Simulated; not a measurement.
# NiS2H2, PBE: a self-consistent calculation at fixed positions

Program: an electronic-structure code (development build), plane waves with its own PAW datasets. The cell is a known structure type with other elements put in, at an estimated volume. It was generated, and needn't be a real material.

## Input

Lengths are in Å, energies in eV and positions fractional. Keys for the starting density, mixing and convergence are left out.

```yaml
crystal:
  lattice:
    - [3.670574, 0.0, 0.0]
    - [-1.835287, 3.178813, 0.0]
    - [0.0, 0.0, 5.407018]
  atoms:
    - { symbol: Ni, position: [0.0, 0.0, 0.0] }
    - { symbol: S, position: [0.3333, 0.6667, 0.2153] }
    - { symbol: S, position: [0.6667, 0.3333, 0.7847] }
    - { symbol: H, position: [0.3333, 0.6667, 0.4537] }
    - { symbol: H, position: [0.6667, 0.3333, 0.5463] }
kpoints:
  mp_grid: { grid: [6, 6, 4], shift: [0.0, 0.0, 0.5] }
magnetization:
  spin_polarized: false
scf:
  occupations: { method: fermi_dirac, width: 0.0749 }
  lower_state_search: "off"
hamiltonian:
  pseudopotentials: { kind: paw }
  xc: pbe
basis:
  ecutwfc: 420
```

## Result

- Free energy: -7675.6136 eV per cell, -1535.1227 eV per atom (its zero depends on the PAW datasets)
- Energy extrapolated to zero smearing: -7675.5736 eV per cell
- Valence electrons: 32
- k-points at the start of the run: 42
- Spin: not polarised

Electrons near each atom are the smooth valence density's integral over a sphere (radii in Å: Ni 1.38, S 1.32, H 0.66). The spheres may overlap, only waves up to 11 Å⁻¹ are summed, and the values aren't ionic charges.

| Atom | Electrons |
|---|---|
| Ni 1 | 17.58 |
| S 2 | 5.59 |
| S 3 | 5.59 |
| H 4 | 0.82 |
| H 5 | 0.82 |

Long-wave Fourier components of the smooth valence density, as its integral over the cell times exp(-iG·r), in electrons:

| h k l | d, Å | Re | Im |
|---|---|---|---|
| 0 0 1 | 5.407 | 16.7 | 0.00 |
| 1 0 0 | 3.179 | 10.5 | 0.00 |
| 0 1 0 | 3.179 | 10.5 | 0.00 |
| 1 -1 0 | 3.179 | 10.5 | 0.00 |
| 0 1 1 | 2.740 | 17.0 | 0.00 |
| 0 1 -1 | 2.740 | 9.02 | 0.00 |
| 1 0 1 | 2.740 | 9.02 | 0.00 |
| 1 0 -1 | 2.740 | 17.0 | 0.00 |
| 1 -1 1 | 2.740 | 17.0 | 0.00 |
| 1 -1 -1 | 2.740 | 9.02 | 0.00 |
| 0 0 2 | 2.704 | 9.77 | 0.00 |
| 1 0 2 | 2.059 | 11.0 | 0.00 |
| 1 0 -2 | 2.059 | 11.5 | 0.00 |
| 0 1 2 | 2.059 | 11.5 | 0.00 |

This state isn't known to be the ground state.
